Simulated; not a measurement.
# Pd, a composed functional: a self-consistent calculation at fixed positions

Program: an electronic-structure code (development build), plane waves with its own PAW datasets. The cell is a known structure type with other elements put in, then strained and with its atoms displaced. It was generated, and needn't be a real material.

## Input

Lengths are in Å, energies in eV and positions fractional. Keys for the starting density, mixing and convergence are left out.

```yaml
crystal:
  lattice:
    - [-0.042501, 1.880988, 1.929929]
    - [1.809118, 0.039028, 1.848401]
    - [1.886147, 1.876488, -0.038001]
  atoms:
    - { symbol: Pd, position: [0.978836, 0.99452, 0.118181] }
kpoints:
  mp_grid: { grid: [8, 8, 8], shift: [0.0, 0.0, 0.5] }
magnetization:
  spin_polarized: false
scf:
  occupations: { method: methfessel_paxton, width: 0.0579 }
  lower_state_search: "off"
hamiltonian:
  pseudopotentials: { kind: paw }
  xc: { exchange: r2scan, correlation: pbe }
basis:
  ecutwfc: 500
```

## Result

- Free energy: -6985.2137 eV per cell, -6985.2137 eV per atom (its zero depends on the PAW datasets)
- Energy extrapolated to zero smearing: -6985.2137 eV per cell
- Valence electrons: 18
- k-points at the start of the run: 256
- Spin: not polarised

Electrons near each atom are the smooth valence density's integral over a sphere (radii in Å: Pd 1.40). The spheres may overlap, only waves up to 11 Å⁻¹ are summed, and the values aren't ionic charges.

| Atom | Electrons |
|---|---|
| Pd 1 | 17.65 |

Long-wave Fourier components of the smooth valence density, as its integral over the cell times exp(-iG·r), in electrons:

| h k l | d, Å | Re | Im |
|---|---|---|---|
| 1 0 0 | 2.216 | 8.48 | 1.13 |
| 0 0 1 | 2.210 | 6.27 | -5.75 |
| 1 1 1 | 2.153 | 6.92 | -4.48 |
| 0 1 0 | 2.093 | 7.93 | 0.27 |
| 1 1 0 | 1.905 | 6.78 | 1.15 |
| 0 1 1 | 1.866 | 5.05 | -4.32 |
| 1 0 1 | 1.859 | 5.41 | -3.78 |
| 1 0 -1 | 1.377 | 2.13 | 2.55 |
| 2 1 1 | 1.347 | 2.81 | -1.33 |
| 1 1 2 | 1.330 | 0.75 | -2.89 |
| 0 1 -1 | 1.315 | 2.05 | 2.02 |
| 1 -1 0 | 1.304 | 2.79 | 0.28 |
| 1 2 1 | 1.292 | 2.34 | -1.41 |
| 2 1 0 | 1.170 | 1.74 | 0.54 |

This state isn't known to be the ground state.
